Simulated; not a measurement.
# Ti2Ba2O6, r2SCAN +U: a self-consistent calculation at fixed positions

Program: an electronic-structure code (development build), plane waves with its own PAW datasets. The cell is a known structure type with other elements put in, at an estimated volume. It was generated, and needn't be a real material.

## Input

Lengths are in Å, energies in eV and positions fractional. Keys for the starting density, mixing and convergence are left out.

```yaml
crystal:
  lattice:
    - [3.97840756, 3.97840756, 0.0]
    - [3.97840756, -3.97840756, 0.0]
    - [0.0, 0.0, 3.97840756]
  atoms:
    - { symbol: Ti, position: [0.0, 0.0, 0.0] }
    - { symbol: Ti, position: [0.5, 0.5, 0.0] }
    - { symbol: Ba, position: [0.0, 0.5, 0.5] }
    - { symbol: Ba, position: [0.5, 0.0, 0.5] }
    - { symbol: O, position: [0.25, 0.25, 0.0] }
    - { symbol: O, position: [0.75, 0.75, 0.0] }
    - { symbol: O, position: [0.25, 0.75, 0.0] }
    - { symbol: O, position: [0.75, 0.25, 0.0] }
    - { symbol: O, position: [0.0, 0.0, 0.5] }
    - { symbol: O, position: [0.5, 0.5, 0.5] }
kpoints:
  mp_grid: { grid: [3, 3, 5], shift: [0.5, 0.5, 0.0] }
magnetization:
  spin_polarized: true
scf:
  occupations: { method: gaussian, width: 0.0374 }
hamiltonian:
  pseudopotentials: { kind: paw }
  xc: r2scan
  hubbard: { projectors: atomic, sites: [{ species: Ti, l: d, u_eff: 1.21 }] }
basis:
  ecutwfc: 500
```

## Result

- Free energy: -20364.8429 eV per cell, -2036.4843 eV per atom (its zero depends on the PAW datasets)
- Energy extrapolated to zero smearing: -20364.8429 eV per cell
- Valence electrons: 80
- k-points at the start of the run: 9
- Spin: collinear, with every site's spin moment under 0.01 μB

Electrons near each atom are the smooth valence density's integral over a sphere (radii in Å: Ti 1.40, Ba 1.40, O 0.95). The spheres may overlap, only waves up to 11 Å⁻¹ are summed, and the values aren't ionic charges.

| Atom | Electrons |
|---|---|
| Ti 1 | 11.70 |
| Ti 2 | 11.70 |
| Ba 3 | 7.45 |
| Ba 4 | 7.45 |
| O 5 | 5.76 |
| O 6 | 5.76 |
| O 7 | 5.76 |
| O 8 | 5.76 |
| O 9 | 5.76 |
| O 10 | 5.76 |

Long-wave Fourier components of the smooth valence density, as its integral over the cell times exp(-iG·r), in electrons:

| h k l | d, Å | Re | Im |
|---|---|---|---|
| 0 0 1 | 3.978 | 17.0 | 0.00 |
| 1 1 0 | 3.978 | 17.0 | 0.00 |
| 1 -1 0 | 3.978 | 17.0 | 0.00 |
| 0 2 0 | 2.813 | 10.8 | 0.00 |
| 1 1 1 | 2.813 | 10.8 | 0.00 |
| 1 1 -1 | 2.813 | 10.8 | 0.00 |
| 1 -1 1 | 2.813 | 10.8 | 0.00 |
| 1 -1 -1 | 2.813 | 10.8 | 0.00 |
| 2 0 0 | 2.813 | 10.8 | 0.00 |
| 0 2 1 | 2.297 | -14.1 | 0.00 |
| 0 2 -1 | 2.297 | -14.1 | 0.00 |
| 2 0 1 | 2.297 | -14.1 | 0.00 |
| 2 0 -1 | 2.297 | -14.1 | 0.00 |
| 0 0 2 | 1.989 | 29.4 | 0.00 |

This state isn't known to be the ground state.
